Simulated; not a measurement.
# Y4O8Cu4, PBE: a self-consistent calculation at fixed positions

Program: an electronic-structure code (development build), plane waves with its own PAW datasets. The cell is strained, with displaced atoms. It was generated, and needn't be a real material.

## Input

Lengths are in Å, energies in eV and positions fractional. Keys for the starting density, mixing and convergence are left out.

```yaml
crystal:
  lattice:
    - [5.19355, 3.102917, -0.052929]
    - [-1.676914, 3.00892, -0.033177]
    - [-0.031824, -0.141822, 11.345585]
  atoms:
    - { symbol: "Y", position: [0.001497, 0.045324, 0.995988] }
    - { symbol: "Y", position: [0.49952, 0.496658, 0.002315] }
    - { symbol: "Y", position: [0.984491, 0.998097, 0.49704] }
    - { symbol: "Y", position: [0.510136, 0.477831, 0.501877] }
    - { symbol: O, position: [0.165284, 0.510771, 0.093586] }
    - { symbol: O, position: [0.687681, 0.988447, 0.090647] }
    - { symbol: O, position: [0.316775, 0.006204, 0.586014] }
    - { symbol: O, position: [0.811074, 0.470026, 0.596504] }
    - { symbol: O, position: [0.165509, 0.536984, 0.417903] }
    - { symbol: O, position: [0.660415, 0.008685, 0.406895] }
    - { symbol: O, position: [0.330658, 0.987459, 0.90165] }
    - { symbol: O, position: [0.820076, 0.516108, 0.917872] }
    - { symbol: Cu, position: [0.167028, 0.463279, 0.246566] }
    - { symbol: Cu, position: [0.664315, 0.976211, 0.253309] }
    - { symbol: Cu, position: [0.322581, 0.010956, 0.745949] }
    - { symbol: Cu, position: [0.838824, 0.474394, 0.74412] }
kpoints:
  mp_grid: { grid: [3, 5, 2], shift: [0.0, 0.5, 0.0] }
magnetization:
  spin_polarized: false
scf:
  occupations: { method: fermi_dirac }
  lower_state_search: "off"
hamiltonian:
  pseudopotentials: { kind: paw }
  xc: pbe
basis:
  ecutwfc: 420
```

## Result

- Free energy: -46451.5357 eV per cell, -2903.2210 eV per atom (its zero depends on the PAW datasets)
- Energy extrapolated to zero smearing: -46451.5357 eV per cell
- Valence electrons: 168
- k-points at the start of the run: 16
- Spin: not polarised

Electrons near each atom are the smooth valence density's integral over a sphere (radii in Å: Y 1.40, O 0.95, Cu 1.40). The spheres may overlap, only waves up to 11 Å⁻¹ are summed, and the values aren't ionic charges.

| Atom | Electrons |
|---|---|
| Y 1 | 9.21 |
| Y 2 | 9.10 |
| Y 3 | 9.21 |
| Y 4 | 9.25 |
| O 5 | 5.80 |
| O 6 | 5.75 |
| O 7 | 5.76 |
| O 8 | 5.88 |
| O 9 | 5.74 |
| O 10 | 5.84 |
| O 11 | 5.77 |
| O 12 | 5.76 |
| Cu 13 | 18.97 |
| Cu 14 | 19.16 |
| Cu 15 | 19.19 |
| Cu 16 | 19.17 |

Long-wave Fourier components of the smooth valence density, as the integral over the cell of the density times exp(-iG·r), in electrons:

| h k l | d, Å | Re | Im |
|---|---|---|---|
| 0 0 1 | 11.343 | -1.28 | 0.14 |
| 1 0 0 | 6.046 | 1.33 | 0.73 |
| 0 0 2 | 5.671 | -16.6 | -2.31 |
| 1 0 -1 | 5.374 | -0.14 | -2.30 |
| 1 0 1 | 5.298 | 2.05 | 0.30 |
| 1 0 -2 | 4.172 | -0.46 | 3.47 |
| 1 0 2 | 4.102 | -1.07 | 0.74 |
| 0 0 3 | 3.781 | 2.23 | 0.02 |
| 0 1 0 | 3.443 | 0.43 | -6.04 |
| 0 1 -1 | 3.312 | -4.36 | 0.52 |
| 0 1 1 | 3.277 | 2.10 | 0.35 |
| 1 0 -3 | 3.231 | 0.44 | 6.44 |
| 1 0 3 | 3.182 | -0.94 | 1.86 |
| 1 1 0 | 3.031 | -25.9 | -4.70 |

This state isn't known to be the ground state.
